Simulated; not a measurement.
# F4GeBa2CaMoO6, a composed functional: a self-consistent calculation at fixed positions

Program: an electronic-structure code (development build), plane waves with its own PAW datasets. The cell is a stack of two films. It was generated, and needn't be a real material.

## Input

Lengths are in Å, energies in eV and positions fractional. Keys for the starting density, mixing and convergence are left out.

```yaml
crystal:
  lattice:
    - [5.492145, -0.021538, 0.007936]
    - [-2.3194, -4.853779, 0.119767]
    - [0.014466, -0.249361, 9.859303]
  atoms:
    - { symbol: F, position: [0.629883, 0.784135, 0.280438] }
    - { symbol: F, position: [0.098175, 0.590423, 0.165511] }
    - { symbol: F, position: [0.453287, 0.249149, 0.163061] }
    - { symbol: F, position: [0.635177, 0.782845, 0.048807] }
    - { symbol: Ge, position: [0.444262, 0.590458, 0.163008] }
    - { symbol: Ba, position: [0.134574, 0.788697, 0.736271] }
    - { symbol: Ba, position: [0.479456, 0.460499, 0.440747] }
    - { symbol: Ca, position: [0.820228, 0.119131, 0.58505] }
    - { symbol: Mo, position: [0.472961, 0.449986, 0.883318] }
    - { symbol: O, position: [0.164566, 0.298111, 0.747121] }
    - { symbol: O, position: [0.632956, 0.310936, 0.743946] }
    - { symbol: O, position: [0.448631, 0.948276, 0.431196] }
    - { symbol: O, position: [0.99637, 0.941111, 0.421506] }
    - { symbol: O, position: [0.987035, 0.4889, 0.422809] }
    - { symbol: O, position: [0.620109, 0.748816, 0.746898] }
kpoints:
  mp_grid: { grid: [4, 4, 2], shift: [0.0, 0.5, 0.0] }
magnetization:
  spin_polarized: false
scf:
  occupations: { method: fermi_dirac }
  lower_state_search: "off"
hamiltonian:
  pseudopotentials: { kind: paw }
  xc: { exchange: { rpbe: 0.66, slater: 0.34 }, correlation: pbe }
basis:
  ecutwfc: 420
```

## Result

- Free energy: -29285.3374 eV per cell, -1952.3558 eV per atom (its zero depends on the PAW datasets)
- Energy extrapolated to zero smearing: -29285.1073 eV per cell
- Valence electrons: 122
- k-points at the start of the run: 16
- Spin: not polarised

Electrons near each atom are the smooth valence density's integral over a sphere (radii in Å: F 0.96, Ge 1.40, Ba 1.40, Ca 1.40, Mo 1.40, O 0.95). The spheres may overlap, only waves up to 11 Å⁻¹ are summed, and the values aren't ionic charges.

| Atom | Electrons |
|---|---|
| F 1 | 6.88 |
| F 2 | 6.61 |
| F 3 | 6.64 |
| F 4 | 6.91 |
| Ge 5 | 15.85 |
| Ba 6 | 7.39 |
| Ba 7 | 7.52 |
| Ca 8 | 8.66 |
| Mo 9 | 12.74 |
| O 10 | 5.56 |
| O 11 | 5.57 |
| O 12 | 5.37 |
| O 13 | 5.31 |
| O 14 | 5.35 |
| O 15 | 5.61 |

Long-wave Fourier components of the smooth valence density, as its integral over the cell times exp(-iG·r), in electrons:

| h k l | d, Å | Re | Im |
|---|---|---|---|
| 0 0 1 | 9.850 | -4.56 | -3.36 |
| 1 0 0 | 4.964 | -28.9 | 1.34 |
| 0 0 2 | 4.925 | -15.9 | -3.24 |
| 0 1 0 | 4.858 | -20.5 | 10.1 |
| 1 -1 0 | 4.590 | 19.4 | 14.8 |
| 1 0 1 | 4.477 | -22.6 | 2.08 |
| 0 1 1 | 4.447 | -2.21 | 11.2 |
| 1 0 -1 | 4.390 | -14.8 | -14.2 |
| 0 1 -1 | 4.272 | -32.4 | 1.25 |
| 1 -1 -1 | 4.202 | 6.51 | 0.11 |
| 1 -1 1 | 4.121 | 20.1 | 2.49 |
| 0 1 2 | 3.550 | 10.6 | -3.71 |
| 1 0 2 | 3.539 | 6.76 | 6.01 |
| 1 0 -2 | 3.454 | 5.66 | 5.10 |

This state isn't known to be the ground state.
